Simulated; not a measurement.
# Ta2P2, PBE: a self-consistent calculation at fixed positions

Program: an electronic-structure code (development build), plane waves with its own PAW datasets. The cell matches entry 9008974 of the Crystallography Open Database, at 1.022 times its volume per atom.

## Input

Lengths are in Å, energies in eV and positions fractional. Keys for the starting density, mixing and convergence are left out.

```yaml
crystal:
  lattice:
    - [0.0, 3.353928, 0.0]
    - [3.353928, 0.0, 0.0]
    - [1.676964, 1.676964, -5.735922]
  atoms:
    - { symbol: Ta, position: [0.0, 0.0, 0.0] }
    - { symbol: Ta, position: [0.75, 0.25, 0.5] }
    - { symbol: P, position: [0.5, 0.5, 0.0] }
    - { symbol: P, position: [0.25, 0.75, 0.5] }
kpoints:
  mp_grid: { grid: [6, 6, 3], shift: [0.0, 0.0, 0.0] }
magnetization:
  spin_polarized: false
scf:
  occupations: { method: fermi_dirac }
  lower_state_search: "off"
hamiltonian:
  pseudopotentials: { kind: paw }
  xc: pbe
basis:
  ecutwfc: 420
```

## Result

- Free energy: -21376.3742 eV per cell, -5344.0935 eV per atom (its zero depends on the PAW datasets)
- Energy extrapolated to zero smearing: -21376.3478 eV per cell
- Valence electrons: 36
- k-points at the start of the run: 34
- Spin: not polarised

Electrons near each atom are the smooth valence density's integral over a sphere (radii in Å: Ta 1.40, P 1.39). The spheres may overlap, only waves up to 11 Å⁻¹ are summed, and the values aren't ionic charges.

| Atom | Electrons |
|---|---|
| Ta 1 | 11.51 |
| Ta 2 | 11.51 |
| P 3 | 5.17 |
| P 4 | 5.17 |

Long-wave Fourier components of the smooth valence density, as its integral over the cell times exp(-iG·r), in electrons:

| h k l | d, Å | Re | Im |
|---|---|---|---|
| 0 1 0 | 3.219 | 5.06 | -5.06 |
| 0 1 1 | 3.219 | 5.06 | 5.06 |
| 1 0 0 | 3.219 | 5.06 | 5.06 |
| 1 0 1 | 3.219 | 5.06 | -5.06 |
| 0 0 2 | 2.868 | 15.7 | 0.00 |
| 0 1 2 | 2.522 | 4.05 | -4.05 |
| 0 1 -1 | 2.522 | 4.05 | 4.05 |
| 1 0 2 | 2.522 | 4.05 | 4.05 |
| 1 0 -1 | 2.522 | 4.05 | -4.05 |
| 1 1 0 | 2.192 | 9.35 | 0.00 |
| 1 1 2 | 2.192 | 9.36 | 0.00 |
| 1 -1 1 | 2.192 | 9.35 | 0.00 |
| 1 -1 -1 | 2.192 | 9.35 | 0.00 |
| 0 1 3 | 1.894 | 2.84 | 2.84 |

This state isn't known to be the ground state.
